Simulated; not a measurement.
# Rh2Sb2Se4Mn2, r2SCAN +U: a self-consistent calculation at fixed positions

Program: an electronic-structure code (development build), plane waves with its own PAW datasets. The cell is a slab in vacuum. It was generated, and needn't be a real material.

## Input

Lengths are in Å, energies in eV and positions fractional. Keys for the starting density, mixing and convergence are left out.

```yaml
crystal:
  lattice:
    - [3.773765, 0.0, 0.0]
    - [0.158077, -9.377472, 0.0]
    - [0.0, 0.0, 22.47556496]
  atoms:
    - { symbol: Rh, position: [0.101419, 0.965441, 0.61526266], spin: 1.0 }
    - { symbol: Rh, position: [0.61518, 0.116449, 0.49429302], spin: 1.0 }
    - { symbol: Sb, position: [0.073485, 0.339095, 0.57539823] }
    - { symbol: Sb, position: [0.584777, 0.720026, 0.5259298] }
    - { symbol: Se, position: [0.117526, 0.757034, 0.45175543] }
    - { symbol: Se, position: [0.087944, 0.260786, 0.37818849] }
    - { symbol: Se, position: [0.096499, 0.590036, 0.62181151] }
    - { symbol: Se, position: [0.618446, 0.454547, 0.4847874] }
    - { symbol: Mn, position: [0.102422, 0.499179, 0.41657167], spin: 4.5 }
    - { symbol: Mn, position: [0.111629, 0.00337, 0.41258285], spin: 4.5 }
kpoints:
  mp_grid: { grid: [5, 2, 1], shift: [0.0, 0.5, 0.0] }
magnetization:
  spin_polarized: true
scf:
  occupations: { method: fermi_dirac }
hamiltonian:
  pseudopotentials: { kind: paw }
  xc: r2scan
  hubbard:
    projectors: all-electron-ortho-atomic
    sites: [{ species: Mn, l: d, u: 2.72, j: 0.45 }]
efield:
  axis: 3
  dipole_correction: true
  amplitude: -0.079
basis:
  ecutwfc: 500
```

## Result

- Free energy: -55541.6433 eV per cell, -5554.1643 eV per atom (its zero depends on the PAW datasets)
- Energy extrapolated to zero smearing: -55541.5672 eV per cell
- Valence electrons: 158
- k-points at the start of the run: 5
- Spin: collinear
- Total spin moment of the cell: about 11.9 μB

Electrons near each atom are the smooth valence density's integral over a sphere (radii in Å: Rh 1.40, Sb 1.40, Se 1.40, Mn 1.40). The spheres may overlap, only waves up to 11 Å⁻¹ are summed, and the values aren't ionic charges. The spin moments are the program's own, from other spheres that don't overlap.

| Atom | Electrons | Spin moment, μB |
|---|---|---|
| Rh 1 | 15.59 | 1.70 |
| Rh 2 | 15.76 | 1.07 |
| Sb 3 | 12.89 | -0.04 |
| Sb 4 | 13.06 | 0.01 |
| Se 5 | 15.33 | -0.04 |
| Se 6 | 15.00 | -0.09 |
| Se 7 | 14.91 | 0.04 |
| Se 8 | 15.22 | -0.01 |
| Mn 9 | 14.15 | 4.17 |
| Mn 10 | 13.85 | 4.26 |

Long-wave Fourier components of the smooth valence density, as its integral over the cell times exp(-iG·r), in electrons:

| h k l | d, Å | Re | Im |
|---|---|---|---|
| 0 0 1 | 22.476 | -137 | -1.68 |
| 0 0 2 | 11.238 | 83.2 | 5.90 |
| 0 1 0 | 9.377 | -10.3 | -2.12 |
| 0 1 1 | 8.654 | -2.44 | -0.78 |
| 0 1 -1 | 8.654 | 21.4 | 1.65 |
| 0 0 3 | 7.492 | -23.2 | -12.8 |
| 0 1 2 | 7.200 | 7.19 | 5.39 |
| 0 1 -2 | 7.200 | -22.2 | 1.61 |
| 0 1 3 | 5.853 | -0.46 | -8.89 |
| 0 1 -3 | 5.853 | 10.8 | -5.23 |
| 0 0 4 | 5.619 | -18.1 | 19.7 |
| 0 1 4 | 4.820 | -12.9 | 9.08 |
| 0 1 -4 | 4.820 | 6.64 | 6.67 |
| 0 2 0 | 4.689 | 13.4 | -4.25 |

This state isn't known to be the ground state.
